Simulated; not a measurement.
# PdTe2, r2SCAN: a self-consistent calculation at fixed positions

Program: an electronic-structure code (development build), plane waves with its own PAW datasets. The cell matches entry 1539191 of the Crystallography Open Database, at 0.973 times its volume per atom.

## Input

Lengths are in Å, energies in eV and positions fractional. Keys for the starting density, mixing and convergence are left out.

```yaml
crystal:
  lattice:
    - [3.99088531, 0.0, 0.0]
    - [-1.99544265, 3.45620774, 0.0]
    - [0.0, 0.0, 5.07084186]
  atoms:
    - { symbol: Pd, position: [0.0, 0.0, 0.0] }
    - { symbol: Te, position: [0.3333, 0.6667, 0.25] }
    - { symbol: Te, position: [0.6667, 0.3333, 0.75] }
kpoints:
  mp_grid: { grid: [5, 5, 4], shift: [0.0, 0.0, 0.0] }
magnetization:
  spin_polarized: false
scf:
  occupations: { method: fermi_dirac, width: 0.0238 }
  lower_state_search: "off"
hamiltonian:
  pseudopotentials: { kind: paw }
  xc: r2scan
basis:
  ecutwfc: 500
```

## Result

- Free energy: -20976.2074 eV per cell, -6992.0691 eV per atom (its zero depends on the PAW datasets)
- Energy extrapolated to zero smearing: -20976.2064 eV per cell
- Valence electrons: 50
- k-points at the start of the run: 33
- Spin: not polarised

Electrons near each atom are the smooth valence density's integral over a sphere (radii in Å: Pd 1.40, Te 1.40). The spheres may overlap, only waves up to 11 Å⁻¹ are summed, and the values aren't ionic charges.

| Atom | Electrons |
|---|---|
| Pd 1 | 17.62 |
| Te 2 | 14.16 |
| Te 3 | 14.16 |

Long-wave Fourier components of the smooth valence density, as its integral over the cell times exp(-iG·r), in electrons:

| h k l | d, Å | Re | Im |
|---|---|---|---|
| 0 0 1 | 5.071 | 15.2 | 0.00 |
| 1 -1 0 | 3.456 | 2.41 | 0.00 |
| 1 0 0 | 3.456 | 2.42 | 0.00 |
| 0 1 0 | 3.456 | 2.42 | 0.00 |
| 1 -1 1 | 2.856 | 26.7 | 0.00 |
| 1 -1 -1 | 2.856 | -4.34 | 0.00 |
| 0 1 1 | 2.856 | 26.7 | 0.00 |
| 0 1 -1 | 2.856 | -4.34 | 0.00 |
| 1 0 1 | 2.856 | -4.34 | 0.00 |
| 1 0 -1 | 2.856 | 26.7 | 0.00 |
| 0 0 2 | 2.535 | -5.93 | 0.00 |
| 1 -1 2 | 2.044 | 13.7 | 0.00 |
| 1 -1 -2 | 2.044 | 13.8 | 0.00 |
| 0 1 2 | 2.044 | 13.7 | 0.00 |

This state isn't known to be the ground state.
